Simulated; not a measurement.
# Ge2Zr2Se2, LDA: a self-consistent calculation at fixed positions

Program: an electronic-structure code (development build), plane waves with its own PAW datasets. The cell is strained, with displaced atoms. It was generated, and needn't be a real material.

## Input

Lengths are in Å, energies in eV and positions fractional. Keys for the starting density, mixing and convergence are left out.

```yaml
crystal:
  lattice:
    - [3.706499, -0.027459, 0.003265]
    - [-0.027459, 3.690437, 0.01463]
    - [0.00729, 0.032669, 8.297537]
  atoms:
    - { symbol: Ge, position: [0.032232, 0.022571, 0.0002] }
    - { symbol: Ge, position: [0.580141, 0.466016, 0.014944] }
    - { symbol: Zr, position: [0.003889, 0.494006, 0.262216] }
    - { symbol: Zr, position: [0.496499, 0.052329, 0.743546] }
    - { symbol: Se, position: [0.031997, 0.514727, 0.582636] }
    - { symbol: Se, position: [0.594772, 0.003494, 0.363809] }
kpoints:
  mp_grid: { grid: [5, 5, 2], shift: [0.5, 0.0, 0.0] }
magnetization:
  spin_polarized: false
scf:
  occupations: { method: fermi_dirac, width: 0.0184 }
  lower_state_search: "off"
hamiltonian:
  pseudopotentials: { kind: paw }
  xc: lda
basis:
  ecutwfc: 420
```

## Result

- Free energy: -27358.3511 eV per cell, -4559.7252 eV per atom (its zero depends on the PAW datasets)
- Energy extrapolated to zero smearing: -27358.3498 eV per cell
- Valence electrons: 84
- k-points at the start of the run: 26
- Spin: not polarised

Electrons near each atom are the smooth valence density's integral over a sphere (radii in Å: Ge 1.40, Zr 1.40, Se 1.40). The spheres may overlap, only waves up to 11 Å⁻¹ are summed, and the values aren't ionic charges.

| Atom | Electrons |
|---|---|
| Ge 1 | 13.31 |
| Ge 2 | 13.32 |
| Zr 3 | 10.30 |
| Zr 4 | 9.93 |
| Se 5 | 15.15 |
| Se 6 | 15.27 |

Long-wave Fourier components of the smooth valence density, as its integral over the cell times exp(-iG·r), in electrons:

| h k l | d, Å | Re | Im |
|---|---|---|---|
| 0 0 1 | 8.297 | 2.11 | -5.15 |
| 0 0 2 | 4.149 | 11.3 | 0.09 |
| 1 0 0 | 3.706 | 3.06 | 7.16 |
| 0 1 0 | 3.690 | -0.26 | -5.60 |
| 1 0 1 | 3.386 | 3.91 | 1.08 |
| 1 0 -1 | 3.382 | -9.38 | 0.17 |
| 0 1 1 | 3.382 | 3.86 | -4.97 |
| 0 1 -1 | 3.362 | 1.89 | -3.61 |
| 0 1 2 | 2.768 | -5.51 | 18.8 |
| 1 0 2 | 2.767 | 0.72 | -13.6 |
| 0 0 3 | 2.766 | 28.3 | 2.10 |
| 1 0 -2 | 2.761 | 14.1 | 15.3 |
| 0 1 -2 | 2.746 | -6.64 | -20.3 |
| 1 -1 0 | 2.635 | -12.2 | -1.42 |

This state isn't known to be the ground state.
